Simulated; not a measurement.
# H, a composed functional: a self-consistent calculation at fixed positions

Program: an electronic-structure code (development build), plane waves with its own PAW datasets. The system is an isolated atom, molecule or cluster in a periodic box.

## Input

Lengths are in Å, energies in eV and positions fractional. Keys for the starting density, mixing and convergence are left out.

```yaml
crystal:
  lattice:
    - [9.821103, 0.0, 0.0]
    - [0.0, 9.622622, 0.0]
    - [0.0, 0.0, 9.756869]
  atoms:
    - { symbol: H, position: [0.5, 0.5, 0.5], spin: 1.0 }
kpoints:
  mp_grid: { grid: [1, 1, 1], shift: [0, 0, 0] }
magnetization:
  spin_polarized: true
scf:
  occupations: { method: gaussian, width: 0.0111 }
hamiltonian:
  pseudopotentials: { kind: paw }
  xc:
    exchange: pbe
    correlation: pbe
    exx: { coeff: 0.287, omega: 0.32 }
basis:
  ecutwfc: 420
```

## Result

- Free energy: -13.6284 eV per cell, -13.6284 eV per atom (its zero depends on the PAW datasets)
- Valence electrons: 1
- k-points at the start of the run: 1
- Spin: collinear
- Total spin moment of the cell: about 1.0 μB

Electrons near each atom are the smooth valence density's integral over a sphere (radii in Å: H 0.66). The spheres may overlap, only waves up to 11 Å⁻¹ are summed, and the values aren't ionic charges. The spin moments are the program's own, from other spheres that don't overlap.

| Atom | Electrons | Spin moment, μB |
|---|---|---|
| H 1 | 0.45 | 1.00 |

Long-wave Fourier components of the smooth valence density, as its integral over the cell times exp(-iG·r), in electrons:

| h k l | d, Å | Re | Im |
|---|---|---|---|
| 1 0 0 | 9.821 | -0.94 | 0.00 |
| 0 0 1 | 9.757 | -0.94 | 0.00 |
| 0 1 0 | 9.623 | -0.94 | 0.00 |
| 1 0 1 | 6.922 | 0.89 | 0.00 |
| 1 0 -1 | 6.922 | 0.89 | 0.00 |
| 1 1 0 | 6.873 | 0.89 | 0.00 |
| 1 -1 0 | 6.873 | 0.89 | 0.00 |
| 0 1 1 | 6.851 | 0.89 | 0.00 |
| 0 1 -1 | 6.851 | 0.89 | 0.00 |
| 1 1 1 | 5.619 | -0.84 | 0.00 |
| 1 1 -1 | 5.619 | -0.84 | 0.00 |
| 1 -1 1 | 5.619 | -0.84 | 0.00 |
| 1 -1 -1 | 5.619 | -0.84 | 0.00 |
| 2 0 0 | 4.911 | 0.80 | 0.00 |

This state isn't known to be the ground state.
